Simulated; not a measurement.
# Al2ZrGe2, a composed functional: a self-consistent calculation at fixed positions

Program: an electronic-structure code (development build), plane waves with its own PAW datasets. The cell is a known structure type with other elements put in, then strained and with its atoms displaced. It was generated, and needn't be a real material.

## Input

Lengths are in Å, energies in eV and positions fractional. Keys for the starting density, mixing and convergence are left out.

```yaml
crystal:
  lattice:
    - [3.936976, 0.024176, 0.007256]
    - [-1.947551, 3.413127, -0.059156]
    - [0.011538, -0.101958, 6.22102]
  atoms:
    - { symbol: Al, position: [0.337274, 0.674429, 0.649276] }
    - { symbol: Al, position: [0.691799, 0.351309, 0.36519] }
    - { symbol: Zr, position: [0.005373, 0.010676, 0.990648] }
    - { symbol: Ge, position: [0.339515, 0.666246, 0.246764] }
    - { symbol: Ge, position: [0.652456, 0.332344, 0.74621] }
kpoints:
  mp_grid: { grid: [5, 5, 3], shift: [0.0, 0.0, 0.0] }
magnetization:
  spin_polarized: false
scf:
  occupations: { method: gaussian, width: 0.0753 }
  lower_state_search: "off"
hamiltonian:
  pseudopotentials: { kind: paw }
  xc: { exchange: r2scan, correlation: pbe }
basis:
  ecutwfc: 500
```

## Result

- Free energy: -13880.7710 eV per cell, -2776.1542 eV per atom (its zero depends on the PAW datasets)
- Energy extrapolated to zero smearing: -13880.7695 eV per cell
- Valence electrons: 46
- k-points at the start of the run: 38
- Spin: not polarised

Electrons near each atom are the smooth valence density's integral over a sphere (radii in Å: Al 1.40, Zr 1.40, Ge 1.40). The spheres may overlap, only waves up to 11 Å⁻¹ are summed, and the values aren't ionic charges.

| Atom | Electrons |
|---|---|
| Al 1 | 2.55 |
| Al 2 | 2.48 |
| Zr 3 | 10.09 |
| Ge 4 | 13.56 |
| Ge 5 | 13.69 |

Long-wave Fourier components of the smooth valence density, as its integral over the cell times exp(-iG·r), in electrons:

| h k l | d, Å | Re | Im |
|---|---|---|---|
| 0 0 1 | 6.218 | 7.28 | 0.71 |
| 1 0 0 | 3.431 | -5.52 | -0.47 |
| 0 1 0 | 3.424 | -4.50 | -0.44 |
| 1 -1 0 | 3.395 | -3.37 | 0.04 |
| 0 0 2 | 3.109 | -14.1 | -0.13 |
| 0 1 -1 | 3.041 | -10.0 | -0.50 |
| 1 0 -1 | 3.021 | 21.9 | -0.48 |
| 1 -1 1 | 3.005 | 23.1 | 1.33 |
| 1 0 1 | 2.988 | -9.34 | -0.77 |
| 0 1 1 | 2.959 | 22.3 | 0.46 |
| 1 -1 -1 | 2.955 | -10.6 | -0.09 |
| 0 1 -2 | 2.340 | 12.4 | -1.10 |
| 1 0 -2 | 2.319 | 13.0 | -0.79 |
| 1 -1 2 | 2.316 | 11.2 | 1.06 |

This state isn't known to be the ground state.
